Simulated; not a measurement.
# Si2Ru3Er, r2SCAN: a self-consistent calculation at fixed positions

Program: an electronic-structure code (development build), plane waves with its own PAW datasets. The cell is a known structure type with other elements put in, at an estimated volume. It was generated, and needn't be a real material.

## Input

Lengths are in Å, energies in eV and positions fractional. Keys for the starting density, mixing and convergence are left out.

```yaml
crystal:
  lattice:
    - [2.950663, 5.110697, 0.0]
    - [-2.950663, 5.110697, 0.0]
    - [0.0, 0.0, 3.256685]
  atoms:
    - { symbol: Si, position: [0.3333, 0.3334, 0.0] }
    - { symbol: Si, position: [0.6666, 0.6667, 0.0] }
    - { symbol: Ru, position: [0.5, 0.5, 0.5] }
    - { symbol: Ru, position: [0.5, 0.0, 0.5] }
    - { symbol: Ru, position: [0.0, 0.5, 0.5] }
    - { symbol: Er, position: [0.0, 0.0, 0.0] }
kpoints:
  mp_grid: { grid: [4, 4, 6], shift: [0.0, 0.0, 0.5] }
magnetization:
  spin_polarized: false
scf:
  occupations: { method: fermi_dirac }
  lower_state_search: standard
hamiltonian:
  pseudopotentials: { kind: paw }
  xc: r2scan
basis:
  ecutwfc: 500
```

## Result

- Free energy: -31050.5338 eV per cell, -5175.0890 eV per atom (its zero depends on the PAW datasets)
- Energy extrapolated to zero smearing: -31050.3092 eV per cell
- Valence electrons: 78
- k-points at the start of the run: 21
- Spin: not polarised

Electrons near each atom are the smooth valence density's integral over a sphere (radii in Å: Si 1.40, Ru 1.40, Er 1.40). The spheres may overlap, only waves up to 11 Å⁻¹ are summed, and the values aren't ionic charges.

| Atom | Electrons |
|---|---|
| Si 1 | 4.27 |
| Si 2 | 4.27 |
| Ru 3 | 15.47 |
| Ru 4 | 15.47 |
| Ru 5 | 15.47 |
| Er 6 | 19.86 |

Long-wave Fourier components of the smooth valence density, as the integral over the cell of the density times exp(-iG·r), in electrons:

| h k l | d, Å | Re | Im |
|---|---|---|---|
| 0 1 0 | 5.111 | 2.62 | 0.00 |
| 1 0 0 | 5.111 | 2.62 | 0.00 |
| 1 1 0 | 5.111 | 2.62 | 0.00 |
| 0 0 1 | 3.257 | -13.3 | 0.00 |
| 1 -1 0 | 2.951 | 6.65 | 0.00 |
| 1 2 0 | 2.951 | 6.66 | 0.00 |
| 2 1 0 | 2.951 | 6.66 | 0.00 |
| 0 1 1 | 2.747 | 21.7 | 0.00 |
| 0 1 -1 | 2.747 | 21.7 | 0.00 |
| 1 0 1 | 2.747 | 21.7 | 0.00 |
| 1 0 -1 | 2.747 | 21.7 | 0.00 |
| 1 1 1 | 2.747 | 21.7 | 0.00 |
| 1 1 -1 | 2.747 | 21.7 | 0.00 |
| 0 2 0 | 2.555 | 36.7 | 0.00 |

This state isn't known to be the ground state. Spin polarisation was switched off, and a magnetic state may lie much lower.
